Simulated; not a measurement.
# Co2TaGa, a composed functional: a self-consistent calculation at fixed positions

Program: an electronic-structure code (development build), plane waves with its own PAW datasets. The cell matches entry 1524886 of the Crystallography Open Database, at 1.003 times its volume per atom.

## Input

Lengths are in Å, energies in eV and positions fractional. Keys for the starting density, mixing and convergence are left out.

```yaml
crystal:
  lattice:
    - [0.0, 2.964535, 2.964535]
    - [2.964535, 0.0, 2.964535]
    - [2.964535, 2.964535, 0.0]
  atoms:
    - { symbol: Co, position: [0.25, 0.25, 0.25], spin: 3.0 }
    - { symbol: Co, position: [0.75, 0.75, 0.75], spin: 3.0 }
    - { symbol: Ta, position: [0.5, 0.5, 0.5] }
    - { symbol: Ga, position: [0.0, 0.0, 0.0] }
kpoints:
  mp_grid: { grid: [5, 5, 5], shift: [0, 0, 0] }
magnetization:
  spin_polarized: true
scf:
  occupations: { method: cold, width: 0.0531 }
hamiltonian:
  pseudopotentials: { kind: paw }
  xc: { preset: r2scan0, exx: 0.306 }
basis:
  ecutwfc: 500
```

## Result

- Free energy: -23985.9728 eV per cell, -5996.4932 eV per atom (its zero depends on the PAW datasets)
- Energy extrapolated to zero smearing: -23985.9728 eV per cell
- Valence electrons: 60
- k-points at the start of the run: 10
- Spin: collinear
- Total spin moment of the cell: about 2.3 μB

Electrons near each atom are the smooth valence density's integral over a sphere (radii in Å: Co 1.39, Ta 1.40, Ga 1.40). The spheres may overlap, only waves up to 11 Å⁻¹ are summed, and the values aren't ionic charges. The spin moments are the program's own, from other spheres that don't overlap.

| Atom | Electrons | Spin moment, μB |
|---|---|---|
| Co 1 | 17.15 | 1.63 |
| Co 2 | 17.15 | 1.63 |
| Ta 3 | 11.40 | -0.37 |
| Ga 4 | 12.68 | 0.00 |

Long-wave Fourier components of the smooth valence density, as the integral over the cell of the density times exp(-iG·r), in electrons:

| h k l | d, Å | Re | Im |
|---|---|---|---|
| 0 0 1 | 3.423 | 2.26 | 0.00 |
| 0 1 0 | 3.423 | 2.26 | 0.00 |
| 1 0 0 | 3.423 | 2.26 | 0.00 |
| 1 1 1 | 3.423 | 2.26 | 0.00 |
| 0 1 1 | 2.965 | -9.70 | 0.00 |
| 1 0 1 | 2.965 | -9.70 | 0.00 |
| 1 1 0 | 2.965 | -9.67 | 0.00 |
| 0 1 -1 | 2.096 | 30.8 | 0.00 |
| 1 0 -1 | 2.096 | 30.8 | 0.00 |
| 1 1 2 | 2.096 | 30.8 | 0.00 |
| 1 2 1 | 2.096 | 30.8 | 0.00 |
| 1 -1 0 | 2.096 | 30.8 | 0.00 |
| 2 1 1 | 2.096 | 30.8 | 0.00 |
| 0 1 2 | 1.788 | 3.70 | 0.00 |

This state isn't known to be the ground state.
